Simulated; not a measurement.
# N2H, PBE: a self-consistent calculation at fixed positions

Program: an electronic-structure code (development build), plane waves with its own PAW datasets. The system is an isolated atom, molecule or cluster in a periodic box.

## Input

Lengths are in Å, energies in eV and positions fractional. Keys for the starting density, mixing and convergence are left out.

```yaml
crystal:
  lattice:
    - [11.527129, 0.0, 0.0]
    - [0.0, 10.108259, 0.0]
    - [0.0, 0.0, 10.277239]
  atoms:
    - { symbol: "N", position: [0.420662657, 0.472864061, 0.520146616], spin: 1.0 }
    - { symbol: "N", position: [0.517853097, 0.494011351, 0.470278791], spin: 0.0 }
    - { symbol: H, position: [0.579337343, 0.527135939, 0.529721209], spin: 0.0 }
kpoints:
  mp_grid: { grid: [1, 1, 1], shift: [0.0, 0.0, 0.0] }
magnetization:
  spin_polarized: true
scf:
  occupations: { method: fermi_dirac }
hamiltonian:
  pseudopotentials: { kind: paw }
  xc: pbe
basis:
  ecutwfc: 420
```

## Result

- Free energy: -781.5298 eV per cell, -260.5099 eV per atom (its zero depends on the PAW datasets)
- Energy extrapolated to zero smearing: -781.5297 eV per cell
- Valence electrons: 11
- k-points at the start of the run: 1
- Spin: collinear
- Total spin moment of the cell: about 1.0 μB

Electrons near each atom are the smooth valence density's integral over a sphere (radii in Å: N 1.02, H 0.66). The spheres may overlap, only waves up to 11 Å⁻¹ are summed, and the values aren't ionic charges. The spin moments are the program's own, from other spheres that don't overlap.

| Atom | Electrons | Spin moment, μB |
|---|---|---|
| N 1 | 5.03 | 0.32 |
| N 2 | 5.45 | 0.04 |
| H 3 | 0.99 | 0.04 |

Long-wave Fourier components of the smooth valence density, as its integral over the cell times exp(-iG·r), in electrons:

| h k l | d, Å | Re | Im |
|---|---|---|---|
| 1 0 0 | 11.527 | -9.91 | -1.47 |
| 0 0 1 | 10.277 | -10.4 | -0.19 |
| 0 1 0 | 10.108 | -10.5 | -0.91 |
| 1 0 1 | 7.671 | 9.72 | 1.67 |
| 1 0 -1 | 7.671 | 9.01 | 1.13 |
| 1 1 0 | 7.600 | 9.01 | 2.16 |
| 1 -1 0 | 7.600 | 9.87 | 0.59 |
| 0 1 1 | 7.207 | 9.94 | 1.05 |
| 0 1 -1 | 7.207 | 9.86 | 0.67 |
| 1 1 1 | 6.111 | -8.89 | -2.38 |
| 1 1 -1 | 6.111 | -8.15 | -1.73 |
| 1 -1 1 | 6.111 | -9.65 | -0.77 |
| 1 -1 -1 | 6.111 | -9.03 | -0.37 |
| 2 0 0 | 5.764 | 7.16 | 2.17 |

This state isn't known to be the ground state.
